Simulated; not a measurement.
# Ta2, r2SCAN: a self-consistent calculation at fixed positions

Program: an electronic-structure code (development build), plane waves with its own PAW datasets. The cell is strained, with displaced atoms. It was generated, and needn't be a real material.

## Input

Lengths are in Å, energies in eV and positions fractional. Keys for the starting density, mixing and convergence are left out.

```yaml
crystal:
  lattice:
    - [-0.051886, 3.230356, 3.284485]
    - [1.648932, -1.649244, 1.650366]
    - [1.629398, 1.613534, -1.666542]
  atoms:
    - { symbol: Ta, position: [0.982617, 0.008653, 0.0123] }
    - { symbol: Ta, position: [0.508642, 0.510772, 0.483867] }
kpoints:
  mp_grid: { grid: [4, 7, 7], shift: [0.0, 0.0, 0.0] }
magnetization:
  spin_polarized: false
scf:
  occupations: { method: fermi_dirac }
  lower_state_search: "off"
hamiltonian:
  pseudopotentials: { kind: paw }
  xc: r2scan
basis:
  ecutwfc: 500
```

## Result

- Free energy: -19888.6124 eV per cell, -9944.3062 eV per atom (its zero depends on the PAW datasets)
- Energy extrapolated to zero smearing: -19888.5785 eV per cell
- Valence electrons: 26
- k-points at the start of the run: 99
- Spin: not polarised

Electrons near each atom are the smooth valence density's integral over a sphere (radii in Å: Ta 1.40). The spheres may overlap, only waves up to 11 Å⁻¹ are summed, and the values aren't ionic charges.

| Atom | Electrons |
|---|---|
| Ta 1 | 11.43 |
| Ta 2 | 11.43 |

Long-wave Fourier components of the smooth valence density, as its integral over the cell times exp(-iG·r), in electrons:

| h k l | d, Å | Re | Im |
|---|---|---|---|
| 1 0 0 | 4.605 | -0.04 | 1.58 |
| 0 1 0 | 2.690 | 0.01 | 0.08 |
| 0 0 1 | 2.668 | 0.01 | -1.01 |
| 1 0 -1 | 2.337 | 9.04 | 0.14 |
| 1 -1 0 | 2.332 | 9.08 | 0.81 |
| 0 1 -1 | 2.326 | 9.02 | -0.66 |
| 1 1 0 | 2.314 | 8.97 | -0.30 |
| 2 0 0 | 2.303 | 8.80 | 0.48 |
| 1 0 1 | 2.281 | 8.78 | 0.35 |
| 1 1 -1 | 2.090 | 0.06 | 1.32 |
| 1 -1 1 | 2.062 | 0.01 | -0.09 |
| 2 0 -1 | 1.768 | -0.06 | 1.29 |
| 2 -1 0 | 1.757 | -0.09 | 0.78 |
| 2 1 0 | 1.742 | 0.01 | 0.84 |

This state isn't known to be the ground state.
